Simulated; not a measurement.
# H8Rh2Mg4, r2SCAN: a self-consistent calculation at fixed positions

Program: an electronic-structure code (development build), plane waves with its own PAW datasets. The cell is a slab in vacuum. It was generated, and needn't be a real material.

## Input

Lengths are in Å, energies in eV and positions fractional. Keys for the starting density, mixing and convergence are left out.

```yaml
crystal:
  lattice:
    - [4.67329, 0.0, 0.0]
    - [0.107633, -5.286837, 0.0]
    - [0.0, 0.0, 16.182825]
  atoms:
    - { symbol: H, position: [0.533033, 0.747433, 0.077672] }
    - { symbol: H, position: [0.014702, 0.392694, 0.249377] }
    - { symbol: H, position: [0.479258, 0.446355, 0.248507] }
    - { symbol: H, position: [0.983723, 0.782115, 0.065395] }
    - { symbol: Rh, position: [0.767561, 0.919155, 0.118215] }
    - { symbol: Rh, position: [0.240617, 0.226372, 0.200802] }
    - { symbol: H, position: [0.766481, 0.165319, 0.04457] }
    - { symbol: H, position: [0.234066, 0.03796, 0.26268] }
    - { symbol: H, position: [0.239896, 0.42425, 0.115498] }
    - { symbol: H, position: [0.76137, 0.757964, 0.194918] }
    - { symbol: Mg, position: [0.761919, 0.46898, 0.125382] }
    - { symbol: Mg, position: [0.253131, 0.739236, 0.172571] }
    - { symbol: Mg, position: [0.25827, 0.081231, 0.046245] }
    - { symbol: Mg, position: [0.734557, 0.095508, 0.274521] }
kpoints:
  mp_grid: { grid: [4, 4, 1], shift: [0.0, 0.5, 0.0] }
magnetization:
  spin_polarized: false
scf:
  occupations: { method: methfessel_paxton, width: 0.0136 }
  lower_state_search: "off"
hamiltonian:
  pseudopotentials: { kind: paw }
  xc: r2scan
basis:
  ecutwfc: 500
```

## Result

- Free energy: -20664.5600 eV per cell, -1476.0400 eV per atom (its zero depends on the PAW datasets)
- Energy extrapolated to zero smearing: -20664.5600 eV per cell
- Valence electrons: 82
- k-points at the start of the run: 8
- Spin: not polarised

Electrons near each atom are the smooth valence density's integral over a sphere (radii in Å: H 0.66, Rh 1.40, Mg 1.40). The spheres may overlap, only waves up to 11 Å⁻¹ are summed, and the values aren't ionic charges.

| Atom | Electrons |
|---|---|
| H 1 | 0.76 |
| H 2 | 0.73 |
| H 3 | 0.64 |
| H 4 | 0.80 |
| Rh 5 | 17.16 |
| Rh 6 | 17.01 |
| H 7 | 0.66 |
| H 8 | 0.86 |
| H 9 | 0.72 |
| H 10 | 0.81 |
| Mg 11 | 9.24 |
| Mg 12 | 9.29 |
| Mg 13 | 8.95 |
| Mg 14 | 8.89 |

Long-wave Fourier components of the smooth valence density, as its integral over the cell times exp(-iG·r), in electrons:

| h k l | d, Å | Re | Im |
|---|---|---|---|
| 0 0 1 | 16.183 | 40.5 | -61.1 |
| 0 0 2 | 8.091 | -19.5 | -47.9 |
| 0 0 3 | 5.394 | -26.4 | -6.83 |
| 0 1 0 | 5.287 | 19.5 | -8.96 |
| 0 1 1 | 5.026 | 1.34 | -10.9 |
| 0 1 -1 | 5.026 | 18.1 | 13.5 |
| 1 0 0 | 4.672 | 1.92 | -0.08 |
| 1 0 1 | 4.489 | 1.46 | -1.67 |
| 1 0 -1 | 4.489 | 1.80 | 1.01 |
| 0 1 2 | 4.426 | 4.40 | 2.79 |
| 0 1 -2 | 4.426 | -4.03 | 15.1 |
| 1 0 2 | 4.046 | 0.55 | 0.86 |
| 1 0 -2 | 4.046 | -0.48 | 5.70 |
| 0 0 4 | 4.046 | -8.18 | 3.92 |

This state isn't known to be the ground state.
